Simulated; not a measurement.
# Nb2C4, PBE: a self-consistent calculation at fixed positions

Program: an electronic-structure code (development build), plane waves with its own PAW datasets. The cell is a known structure type with other elements put in, then strained and with its atoms displaced. It was generated, and needn't be a real material.

## Input

Lengths are in Å, energies in eV and positions fractional. Keys for the starting density, mixing and convergence are left out.

```yaml
crystal:
  lattice:
    - [-0.000749, 3.215535, 3.214064]
    - [3.214204, -0.000772, 3.214087]
    - [3.214292, 3.215646, -0.00086]
  atoms:
    - { symbol: Nb, position: [0.998852, 0.01688, 0.008216] }
    - { symbol: Nb, position: [0.274632, 0.144536, 0.335005] }
    - { symbol: C, position: [0.62174, 0.608351, 0.593158] }
    - { symbol: C, position: [0.173146, 0.613812, 0.621119] }
    - { symbol: C, position: [0.601889, 0.620739, 0.084439] }
    - { symbol: C, position: [0.555701, 0.14082, 0.617673] }
kpoints:
  mp_grid: { grid: [5, 5, 5], shift: [0.0, 0.0, 0.0] }
magnetization:
  spin_polarized: false
scf:
  occupations: { method: fermi_dirac }
  lower_state_search: "off"
hamiltonian:
  pseudopotentials: { kind: paw }
  xc: pbe
basis:
  ecutwfc: 420
```

## Result

- Free energy: -10095.4194 eV per cell, -1682.5699 eV per atom (its zero depends on the PAW datasets)
- Energy extrapolated to zero smearing: -10095.3633 eV per cell
- Valence electrons: 42
- k-points at the start of the run: 63
- Spin: not polarised

Electrons near each atom are the smooth valence density's integral over a sphere (radii in Å: Nb 1.40, C 1.06). The spheres may overlap, only waves up to 11 Å⁻¹ are summed, and the values aren't ionic charges.

| Atom | Electrons |
|---|---|
| Nb 1 | 11.45 |
| Nb 2 | 11.70 |
| C 3 | 3.44 |
| C 4 | 3.47 |
| C 5 | 3.35 |
| C 6 | 3.47 |

Long-wave Fourier components of the smooth valence density, as its integral over the cell times exp(-iG·r), in electrons:

| h k l | d, Å | Re | Im |
|---|---|---|---|
| 0 0 1 | 3.713 | 0.03 | -3.67 |
| 0 1 0 | 3.713 | 9.06 | -4.13 |
| 1 0 0 | 3.713 | 1.54 | -6.04 |
| 1 1 1 | 3.712 | 5.33 | 2.89 |
| 1 0 1 | 3.216 | 3.01 | 4.47 |
| 0 1 1 | 3.215 | 0.30 | -2.09 |
| 1 1 0 | 3.215 | 1.31 | -4.50 |
| 0 1 -1 | 2.274 | 6.22 | 4.51 |
| 1 -1 0 | 2.274 | 7.97 | -3.20 |
| 1 0 -1 | 2.273 | 8.73 | 2.84 |
| 1 1 2 | 2.273 | 8.67 | -4.82 |
| 2 1 1 | 2.273 | 8.57 | 0.50 |
| 1 2 1 | 2.273 | 8.27 | 0.95 |
| 1 -1 1 | 1.939 | 1.73 | -1.44 |

This state isn't known to be the ground state.
